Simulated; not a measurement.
# Zn2SrSb2Sn, PBE: a self-consistent calculation at fixed positions

Program: an electronic-structure code (development build), plane waves with its own PAW datasets. The cell is a crystal's, with a point defect. It was generated, and needn't be a real material.

## Input

Lengths are in Å, energies in eV and positions fractional. Keys for the starting density, mixing and convergence are left out.

```yaml
crystal:
  lattice:
    - [2.548723, 4.118355, -0.087551]
    - [-2.396089, 4.030231, -0.032926]
    - [-0.093665, -0.119268, 8.74034]
  atoms:
    - { symbol: Zn, position: [0.310618, 0.293682, 0.632206] }
    - { symbol: Zn, position: [0.651223, 0.693542, 0.375758] }
    - { symbol: Sr, position: [0.968649, 0.048088, 0.972779] }
    - { symbol: Sb, position: [0.325181, 0.34524, 0.270708] }
    - { symbol: Sb, position: [0.666048, 0.69429, 0.728881] }
    - { symbol: Sn, position: [0.120156, 0.863201, 0.555981] }
kpoints:
  mp_grid: { grid: [4, 4, 2], shift: [0.0, 0.5, 0.5] }
magnetization:
  spin_polarized: false
scf:
  occupations: { method: fermi_dirac, width: 0.0191 }
  lower_state_search: "off"
hamiltonian:
  pseudopotentials: { kind: paw }
  xc: pbe
basis:
  ecutwfc: 420
```

## Result

- Free energy: -29175.3712 eV per cell, -4862.5619 eV per atom (its zero depends on the PAW datasets)
- Energy extrapolated to zero smearing: -29175.3687 eV per cell
- Valence electrons: 78
- k-points at the start of the run: 16
- Spin: not polarised

Electrons near each atom are the smooth valence density's integral over a sphere (radii in Å: Zn 1.40, Sr 1.40, Sb 1.40, Sn 1.40). The spheres may overlap, only waves up to 11 Å⁻¹ are summed, and the values aren't ionic charges.

| Atom | Electrons |
|---|---|
| Zn 1 | 11.35 |
| Zn 2 | 11.03 |
| Sr 3 | 7.95 |
| Sb 4 | 13.03 |
| Sb 5 | 13.20 |
| Sn 6 | 12.36 |

Long-wave Fourier components of the smooth valence density, as its integral over the cell times exp(-iG·r), in electrons:

| h k l | d, Å | Re | Im |
|---|---|---|---|
| 0 0 1 | 8.736 | -22.9 | 6.33 |
| 0 0 2 | 4.368 | -8.80 | -4.63 |
| 1 0 0 | 4.294 | -6.42 | -7.33 |
| 0 1 0 | 4.158 | -3.48 | 6.85 |
| 1 1 0 | 4.071 | -9.25 | -0.48 |
| 1 0 -1 | 3.905 | 11.1 | 3.72 |
| 1 0 1 | 3.804 | 2.05 | 12.1 |
| 0 1 1 | 3.760 | -2.92 | -3.02 |
| 0 1 -1 | 3.750 | 12.4 | -14.6 |
| 1 1 -1 | 3.730 | -0.26 | -0.84 |
| 1 1 1 | 3.651 | 13.7 | 0.80 |
| 1 0 -2 | 3.114 | 32.7 | 1.51 |
| 1 1 -2 | 3.020 | 11.7 | 0.10 |
| 0 1 2 | 3.017 | 8.70 | 0.19 |

This state isn't known to be the ground state.
